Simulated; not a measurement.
# Cd2Co6N2Ti2O2Br2, r2SCAN: a self-consistent calculation at fixed positions

Program: an electronic-structure code (development build), plane waves with its own PAW datasets. The cell is a stack of two films. It was generated, and needn't be a real material.

## Input

Lengths are in Å, energies in eV and positions fractional. Keys for the starting density, mixing and convergence are left out.

```yaml
crystal:
  lattice:
    - [3.589067, 0.012799, -0.013899]
    - [-0.013323, -3.720885, -0.000292]
    - [-0.063485, 0.001279, 16.469144]
  atoms:
    - { symbol: Cd, position: [0.273945, 0.511069, 0.178275] }
    - { symbol: Cd, position: [0.269648, 0.522009, 0.424237] }
    - { symbol: Co, position: [0.782352, 0.537693, 0.059927] }
    - { symbol: Co, position: [0.78617, 0.526269, 0.303197] }
    - { symbol: Co, position: [0.272464, 0.025673, 0.060069] }
    - { symbol: Co, position: [0.268094, 0.032349, 0.303544] }
    - { symbol: Co, position: [0.773757, 0.020054, 0.182864] }
    - { symbol: Co, position: [0.7805, 0.01497, 0.42532] }
    - { symbol: "N", position: [0.761246, 0.016421, 0.059868] }
    - { symbol: "N", position: [0.77294, 0.017106, 0.303481] }
    - { symbol: Ti, position: [0.479601, 0.217491, 0.791677] }
    - { symbol: Ti, position: [0.971513, 0.741135, 0.688771] }
    - { symbol: O, position: [0.966394, 0.245351, 0.714339] }
    - { symbol: O, position: [0.485565, 0.722381, 0.767214] }
    - { symbol: Br, position: [0.974996, 0.24637, 0.901542] }
    - { symbol: Br, position: [0.472567, 0.725429, 0.581045] }
kpoints:
  mp_grid: { grid: [5, 5, 2], shift: [0.0, 0.0, 0.0] }
magnetization:
  spin_polarized: false
scf:
  occupations: { method: fermi_dirac }
  lower_state_search: "off"
hamiltonian:
  pseudopotentials: { kind: paw }
  xc: r2scan
basis:
  ecutwfc: 500
```

## Result

- Free energy: -59829.6635 eV per cell, -3739.3540 eV per atom (its zero depends on the PAW datasets)
- Energy extrapolated to zero smearing: -59829.3761 eV per cell
- Valence electrons: 202
- k-points at the start of the run: 26
- Spin: not polarised

Electrons near each atom are the smooth valence density's integral over a sphere (radii in Å: Cd 1.40, Co 1.39, N 1.02, Ti 1.40, O 0.95, Br 1.40). The spheres may overlap, only waves up to 11 Å⁻¹ are summed, and the values aren't ionic charges.

| Atom | Electrons |
|---|---|
| Cd 1 | 19.16 |
| Cd 2 | 19.06 |
| Co 3 | 17.33 |
| Co 4 | 17.47 |
| Co 5 | 17.57 |
| Co 6 | 17.73 |
| Co 7 | 17.06 |
| Co 8 | 16.70 |
| N 9 | 5.22 |
| N 10 | 5.29 |
| Ti 11 | 11.44 |
| Ti 12 | 11.47 |
| O 13 | 5.83 |
| O 14 | 5.83 |
| Br 15 | 6.20 |
| Br 16 | 6.25 |

Long-wave Fourier components of the smooth valence density, as its integral over the cell times exp(-iG·r), in electrons:

| h k l | d, Å | Re | Im |
|---|---|---|---|
| 0 0 1 | 16.469 | 3.69 | -59.1 |
| 0 0 2 | 8.234 | -26.9 | -3.59 |
| 0 0 3 | 5.490 | 9.94 | -47.3 |
| 0 0 4 | 4.117 | 1.63 | -3.93 |
| 0 1 0 | 3.721 | 4.81 | -0.10 |
| 0 1 -1 | 3.630 | 3.97 | -7.05 |
| 0 1 1 | 3.629 | 3.20 | -12.7 |
| 1 0 0 | 3.589 | 3.60 | 5.12 |
| 1 0 -1 | 3.512 | -2.87 | 5.13 |
| 1 0 1 | 3.501 | 0.75 | -0.28 |
| 0 1 -2 | 3.391 | -13.3 | 1.96 |
| 0 1 2 | 3.390 | 11.5 | 4.95 |
| 1 0 -2 | 3.299 | -0.42 | 3.51 |
| 0 0 5 | 3.294 | 0.99 | -21.4 |

This state isn't known to be the ground state.
